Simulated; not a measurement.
# SbRbS2, r2SCAN: a self-consistent calculation at fixed positions

Program: an electronic-structure code (development build), plane waves with its own PAW datasets. The cell is a known structure type with other elements put in, at an estimated volume. It was generated, and needn't be a real material.

## Input

Lengths are in Å, energies in eV and positions fractional. Keys for the starting density, mixing and convergence are left out.

```yaml
crystal:
  lattice:
    - [4.107578, 0.0, 0.0]
    - [-2.053789, 3.557273, 0.0]
    - [-2.053789, 1.185758, 7.727759]
  atoms:
    - { symbol: Sb, position: [0.5, 0.5, 0.5] }
    - { symbol: Rb, position: [0.0, 0.0, 0.0] }
    - { symbol: S, position: [0.2309, 0.7691, 0.6927] }
    - { symbol: S, position: [0.7691, 0.2309, 0.3073] }
kpoints:
  mp_grid: { grid: [5, 5, 3], shift: [0.5, 0.5, 0.0] }
magnetization:
  spin_polarized: false
scf:
  occupations: { method: fermi_dirac }
  lower_state_search: "off"
hamiltonian:
  pseudopotentials: { kind: paw }
  xc: r2scan
basis:
  ecutwfc: 500
```

## Result

- Free energy: -11591.7860 eV per cell, -2897.9465 eV per atom (its zero depends on the PAW datasets)
- Energy extrapolated to zero smearing: -11591.7858 eV per cell
- Valence electrons: 36
- k-points at the start of the run: 24
- Spin: not polarised

Electrons near each atom are the smooth valence density's integral over a sphere (radii in Å: Sb 1.40, Rb 1.40, S 1.32). The spheres may overlap, only waves up to 11 Å⁻¹ are summed, and the values aren't ionic charges.

| Atom | Electrons |
|---|---|
| Sb 1 | 12.78 |
| Rb 2 | 7.47 |
| S 3 | 5.26 |
| S 4 | 5.26 |

Long-wave Fourier components of the smooth valence density, as the integral over the cell of the density times exp(-iG·r), in electrons:

| h k l | d, Å | Re | Im |
|---|---|---|---|
| 0 0 1 | 7.728 | -9.59 | 0.00 |
| 0 0 2 | 3.864 | 10.1 | 0.00 |
| 1 0 0 | 3.516 | -4.03 | 0.00 |
| 0 1 0 | 3.516 | -4.03 | 0.00 |
| 1 -1 -1 | 3.516 | -4.03 | 0.00 |
| 0 1 1 | 3.401 | 8.19 | 0.00 |
| 1 0 -1 | 3.401 | 8.19 | 0.00 |
| 1 -1 0 | 3.401 | 8.19 | 0.00 |
| 0 1 -1 | 3.032 | 17.9 | 0.00 |
| 1 0 1 | 3.032 | 17.9 | 0.00 |
| 1 -1 -2 | 3.032 | 17.9 | 0.00 |
| 1 0 -2 | 2.822 | -1.91 | 0.00 |
| 0 1 2 | 2.822 | -1.91 | 0.00 |
| 1 -1 1 | 2.822 | -1.91 | 0.00 |

This state isn't known to be the ground state.
